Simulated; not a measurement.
# Ge4Cu2Fe4, a composed functional: a self-consistent calculation at fixed positions

Program: an electronic-structure code (development build), plane waves with its own PAW datasets. The cell is a slab in vacuum. It was generated, and needn't be a real material.

## Input

Lengths are in Å, energies in eV and positions fractional. Keys for the starting density, mixing and convergence are left out.

```yaml
crystal:
  lattice:
    - [4.035178, 0.0, 0.0]
    - [-0.061126, 8.479637, 0.0]
    - [0.0, 0.0, 19.76233161]
  atoms:
    - { symbol: Ge, position: [0.490971, 0.713241, 0.45396463] }
    - { symbol: Ge, position: [0.518985, 0.149907, 0.43011119] }
    - { symbol: Cu, position: [0.99468, 0.936068, 0.44244794] }
    - { symbol: Cu, position: [0.003952, 0.741663, 0.54920054] }
    - { symbol: Fe, position: [0.500551, 0.927011, 0.51950501] }
    - { symbol: Fe, position: [0.505033, 0.570862, 0.56836061] }
    - { symbol: Fe, position: [0.477146, 0.251867, 0.54795972] }
    - { symbol: Fe, position: [0.507868, 0.427732, 0.4471945] }
    - { symbol: Ge, position: [0.970872, 0.08604, 0.56988881] }
    - { symbol: Ge, position: [0.010467, 0.427071, 0.52130789] }
kpoints:
  mp_grid: { grid: [5, 2, 1], shift: [0.0, 0.0, 0.0] }
magnetization:
  spin_polarized: false
scf:
  occupations: { method: fermi_dirac }
  lower_state_search: "off"
hamiltonian:
  pseudopotentials: { kind: paw }
  xc: { exchange: { slater: 0.44, pbe: 0.56 }, correlation: pbe }
efield:
  axis: 3
  dipole_correction: true
basis:
  ecutwfc: 420
```

## Result

- Free energy: -47896.4334 eV per cell, -4789.6433 eV per atom (its zero depends on the PAW datasets)
- Energy extrapolated to zero smearing: -47896.1514 eV per cell
- Valence electrons: 158
- k-points at the start of the run: 6
- Spin: not polarised

Electrons near each atom are the smooth valence density's integral over a sphere (radii in Å: Ge 1.40, Cu 1.40, Fe 1.40). The spheres may overlap, only waves up to 11 Å⁻¹ are summed, and the values aren't ionic charges.

| Atom | Electrons |
|---|---|
| Ge 1 | 12.99 |
| Ge 2 | 12.81 |
| Cu 3 | 18.39 |
| Cu 4 | 18.49 |
| Fe 5 | 15.83 |
| Fe 6 | 15.50 |
| Fe 7 | 15.73 |
| Fe 8 | 15.65 |
| Ge 9 | 12.79 |
| Ge 10 | 13.03 |

Long-wave Fourier components of the smooth valence density, as its integral over the cell times exp(-iG·r), in electrons:

| h k l | d, Å | Re | Im |
|---|---|---|---|
| 0 0 1 | 19.762 | -148 | 5.05 |
| 0 0 2 | 9.881 | 120 | -9.39 |
| 0 1 0 | 8.480 | 6.13 | 6.31 |
| 0 1 1 | 7.793 | -6.83 | -11.6 |
| 0 1 -1 | 7.793 | -3.93 | -1.54 |
| 0 0 3 | 6.587 | -80.6 | 12.5 |
| 0 1 2 | 6.435 | 5.71 | 16.1 |
| 0 1 -2 | 6.435 | 0.99 | -1.78 |
| 0 1 3 | 5.202 | -3.07 | -18.4 |
| 0 1 -3 | 5.202 | 1.72 | 3.30 |
| 0 0 4 | 4.941 | 37.3 | -14.3 |
| 0 1 4 | 4.269 | -0.44 | 17.8 |
| 0 1 -4 | 4.269 | -3.37 | -3.21 |
| 0 2 0 | 4.240 | 4.93 | 4.43 |

This state isn't known to be the ground state.
